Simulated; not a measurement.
# Mn4O8H4, PBE +U: a self-consistent calculation at fixed positions

Program: an electronic-structure code (development build), plane waves with its own PAW datasets. The cell is a slab in vacuum. It was generated, and needn't be a real material.

## Input

Lengths are in Å, energies in eV and positions fractional. Keys for the starting density, mixing and convergence are left out.

```yaml
crystal:
  lattice:
    - [4.577913, 0.0, 0.0]
    - [0.080003, -2.845618, 0.0]
    - [0.0, 0.0, 26.14856917]
  atoms:
    - { symbol: Mn, position: [0.941666, 0.291825, 0.35238026] }
    - { symbol: Mn, position: [0.442827, 0.819495, 0.44190799] }
    - { symbol: Mn, position: [0.555914, 0.334937, 0.55621942] }
    - { symbol: Mn, position: [0.03993, 0.868816, 0.64606883] }
    - { symbol: O, position: [0.295809, 0.378127, 0.62665705] }
    - { symbol: O, position: [0.799747, 0.87177, 0.57655709] }
    - { symbol: O, position: [0.2081, 0.28478, 0.42240203] }
    - { symbol: O, position: [0.691059, 0.768944, 0.37438884] }
    - { symbol: O, position: [0.795029, 0.399509, 0.67493441] }
    - { symbol: O, position: [0.30647, 0.845415, 0.52915643] }
    - { symbol: O, position: [0.693064, 0.291168, 0.46969518] }
    - { symbol: O, position: [0.189298, 0.757967, 0.32506559] }
    - { symbol: H, position: [0.58788, 0.393801, 0.65965783] }
    - { symbol: H, position: [0.091288, 0.832503, 0.54382215] }
    - { symbol: H, position: [0.880656, 0.321081, 0.45891965] }
    - { symbol: H, position: [0.393244, 0.765652, 0.3388146] }
kpoints:
  mp_grid: { grid: [4, 6, 1], shift: [0.0, 0.5, 0.0] }
magnetization:
  spin_polarized: false
scf:
  occupations: { method: fermi_dirac, width: 0.135 }
  lower_state_search: "off"
hamiltonian:
  pseudopotentials: { kind: paw }
  xc: pbe
  hubbard:
    projectors: all-electron-ortho-atomic
    sites: [{ species: Mn, l: d, u_eff: 2.14 }]
efield:
  axis: 3
  dipole_correction: true
basis:
  ecutwfc: 420
```

## Result

- Free energy: -20185.9332 eV per cell, -1261.6208 eV per atom (its zero depends on the PAW datasets)
- Energy extrapolated to zero smearing: -20185.5831 eV per cell
- Valence electrons: 112
- k-points at the start of the run: 12
- Spin: not polarised

Electrons near each atom are the smooth valence density's integral over a sphere (radii in Å: Mn 1.40, O 0.95, H 0.66). The spheres may overlap, only waves up to 11 Å⁻¹ are summed, and the values aren't ionic charges.

| Atom | Electrons |
|---|---|
| Mn 1 | 15.09 |
| Mn 2 | 15.42 |
| Mn 3 | 15.27 |
| Mn 4 | 15.09 |
| O 5 | 5.68 |
| O 6 | 5.70 |
| O 7 | 5.70 |
| O 8 | 5.68 |
| O 9 | 5.80 |
| O 10 | 5.82 |
| O 11 | 5.95 |
| O 12 | 5.84 |
| H 13 | 0.93 |
| H 14 | 0.87 |
| H 15 | 1.22 |
| H 16 | 0.99 |

Eigenvalues of the Hubbard occupation matrices (for one spin):

- Mn 1 3d: 0.23 0.33 0.33 0.88 0.94
- Mn 2 3d: 0.23 0.31 0.45 0.78 0.93
- Mn 3 3d: 0.20 0.31 0.44 0.80 0.95
- Mn 4 3d: 0.23 0.31 0.34 0.88 0.94

Long-wave Fourier components of the smooth valence density, as its integral over the cell times exp(-iG·r), in electrons:

| h k l | d, Å | Re | Im |
|---|---|---|---|
| 0 0 1 | 26.149 | -85.0 | -0.29 |
| 0 0 2 | 13.074 | 25.5 | 0.27 |
| 0 0 3 | 8.716 | 22.1 | 0.00 |
| 0 0 4 | 6.537 | -30.4 | -0.20 |
| 0 0 5 | 5.230 | 9.04 | 0.14 |
| 1 0 0 | 4.576 | -0.38 | 1.26 |
| 1 0 1 | 4.508 | 6.44 | -0.40 |
| 1 0 -1 | 4.508 | 11.3 | -1.06 |
| 0 0 6 | 4.358 | 10.5 | -0.02 |
| 1 0 2 | 4.319 | -24.1 | -1.23 |
| 1 0 -2 | 4.319 | -27.4 | 0.53 |
| 1 0 3 | 4.052 | 33.0 | 2.32 |
| 1 0 -3 | 4.052 | 33.9 | -0.35 |
| 1 0 4 | 3.749 | -17.8 | -1.67 |

This state isn't known to be the ground state.
